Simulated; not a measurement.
# O6Cr2, HSE06: a self-consistent calculation at fixed positions

Program: an electronic-structure code (development build), plane waves with its own PAW datasets. The cell is strained, with displaced atoms. It was generated, and needn't be a real material.

## Input

Lengths are in Å, energies in eV and positions fractional. Keys for the starting density, mixing and convergence are left out.

```yaml
crystal:
  lattice:
    - [2.45369796, 4.37622355, -0.01324846]
    - [2.40392336, -4.34836676, 0.02830993]
    - [-0.01806181, 0.02789177, -5.93511379]
  atoms:
    - { symbol: O, position: [0.14282669, 0.47188754, 0.74610714] }
    - { symbol: O, position: [0.46796003, 0.14726435, 0.25443529] }
    - { symbol: Cr, position: [0.9057042, 0.10703106, 0.74612983] }
    - { symbol: Cr, position: [0.1095357, 0.91863736, 0.25816792] }
    - { symbol: O, position: [0.8890748, 0.88357469, 0.98302446] }
    - { symbol: O, position: [0.8936604, 0.88301619, 0.50140942] }
    - { symbol: O, position: [0.67732637, 0.2265907, 0.74734613] }
    - { symbol: O, position: [0.19266486, 0.64845791, 0.26282652] }
kpoints:
  mp_grid: { grid: [3, 3, 2], shift: [0, 0, 0] }
magnetization:
  spin_polarized: false
scf:
  occupations: { method: cold, width: 0.217 }
hamiltonian:
  pseudopotentials: { kind: paw }
  xc: hse06
basis:
  ecutwfc: 420
```

## Result

The hybrid ran on the mesh above. Its free energy and density were then corrected to a 4×4×3 mesh, by adding the change that a PBE run showed between the two meshes.

- Free energy: -10148.0950 eV per cell, -1268.5119 eV per atom (its zero depends on the PAW datasets)
- Valence electrons: 64
- k-points at the start of the run: 10
- Spin: not polarised

Electrons near each atom are the smooth valence density's integral over a sphere (radii in Å: O 0.95, Cr 1.40). The spheres may overlap, only waves up to 11 Å⁻¹ are summed, and the values aren't ionic charges.

| Atom | Electrons |
|---|---|
| O 1 | 5.71 |
| O 2 | 5.72 |
| Cr 3 | 16.60 |
| Cr 4 | 16.20 |
| O 5 | 5.67 |
| O 6 | 5.75 |
| O 7 | 5.74 |
| O 8 | 5.63 |

Long-wave Fourier components of the smooth valence density, as its integral over the cell times exp(-iG·r), in electrons:

| h k l | d, Å | Re | Im |
|---|---|---|---|
| 0 0 1 | 5.935 | -1.75 | 0.72 |
| 1 -1 0 | 4.362 | 3.03 | -0.58 |
| 1 0 0 | 4.265 | 23.1 | 0.49 |
| 0 1 0 | 4.223 | 21.3 | -0.41 |
| 1 -1 1 | 3.531 | -24.2 | 0.14 |
| 1 -1 -1 | 3.499 | 24.7 | 0.59 |
| 1 0 -1 | 3.465 | 17.3 | -4.22 |
| 1 0 1 | 3.462 | -18.9 | 5.60 |
| 0 1 -1 | 3.457 | -16.6 | 4.29 |
| 0 1 1 | 3.425 | 15.8 | -4.72 |
| 0 0 2 | 2.967 | -26.6 | 1.98 |
| 2 -1 0 | 2.508 | 6.02 | 12.9 |
| 1 -2 0 | 2.482 | 7.81 | -14.2 |
| 1 -1 2 | 2.464 | 14.4 | 0.13 |

This state isn't known to be the ground state.
